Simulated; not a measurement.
# Rh2Si2Dy, PBE: a self-consistent calculation at fixed positions

Program: an electronic-structure code (development build), plane waves with its own PAW datasets. The cell matches entry 1541023 of the Crystallography Open Database, at 0.989 times its volume per atom.

## Input

Lengths are in Å, energies in eV and positions fractional. Keys for the starting density, mixing and convergence are left out.

```yaml
crystal:
  lattice:
    - [-2.0036485, 2.0036485, 4.94784608]
    - [2.0036485, -2.0036485, 4.94784608]
    - [2.0036485, 2.0036485, -4.94784608]
  atoms:
    - { symbol: Rh, position: [0.75, 0.25, 0.5], spin: -1.0 }
    - { symbol: Rh, position: [0.25, 0.75, 0.5], spin: -1.0 }
    - { symbol: Si, position: [0.375, 0.375, 0.0] }
    - { symbol: Si, position: [0.625, 0.625, 0.0] }
    - { symbol: Dy, position: [0.0, 0.0, 0.0], spin: 5.0 }
kpoints:
  mp_grid: { grid: [5, 5, 6], shift: [0.0, 0.0, 0.5] }
magnetization:
  spin_polarized: true
scf:
  occupations: { method: gaussian, width: 0.0264 }
  lower_state_search: "off"
hamiltonian:
  pseudopotentials: { kind: paw }
  xc: pbe
basis:
  ecutwfc: 420
```

## Result

- Free energy: -24688.0702 eV per cell, -4937.6140 eV per atom (its zero depends on the PAW datasets)
- Energy extrapolated to zero smearing: -24688.0695 eV per cell
- Valence electrons: 62
- k-points at the start of the run: 45
- Spin: collinear
- Total spin moment of the cell: about 4.7 μB

Electrons near each atom are the smooth valence density's integral over a sphere (radii in Å: Rh 1.40, Si 1.40, Dy 1.40). The spheres may overlap, only waves up to 11 Å⁻¹ are summed, and the values aren't ionic charges. The spin moments are the program's own, from other spheres that don't overlap.

| Atom | Electrons | Spin moment, μB |
|---|---|---|
| Rh 1 | 16.68 | 0.01 |
| Rh 2 | 16.68 | 0.01 |
| Si 3 | 4.02 | 0.00 |
| Si 4 | 4.02 | 0.00 |
| Dy 5 | 17.83 | 4.70 |

Long-wave Fourier components of the smooth valence density, as its integral over the cell times exp(-iG·r), in electrons:

| h k l | d, Å | Re | Im |
|---|---|---|---|
| 1 1 -1 | 4.948 | -12.0 | 0.00 |
| 0 1 0 | 3.714 | 11.9 | 0.00 |
| 0 1 -1 | 3.714 | 11.9 | 0.00 |
| 1 0 0 | 3.714 | 11.9 | 0.00 |
| 1 0 -1 | 3.714 | 11.9 | 0.00 |
| 0 0 1 | 2.834 | -6.55 | 0.00 |
| 1 -1 0 | 2.834 | -6.56 | 0.00 |
| 1 2 -2 | 2.547 | 11.9 | 0.00 |
| 1 2 -1 | 2.547 | 11.9 | 0.00 |
| 2 1 -2 | 2.547 | 11.9 | 0.00 |
| 2 1 -1 | 2.547 | 11.9 | 0.00 |
| 2 2 -2 | 2.474 | 27.2 | 0.00 |
| 0 2 -1 | 2.459 | 28.2 | 0.00 |
| 1 1 0 | 2.459 | 28.2 | 0.00 |

This state isn't known to be the ground state. An open f shell has many self-consistent states, and a run often ends in a higher one.
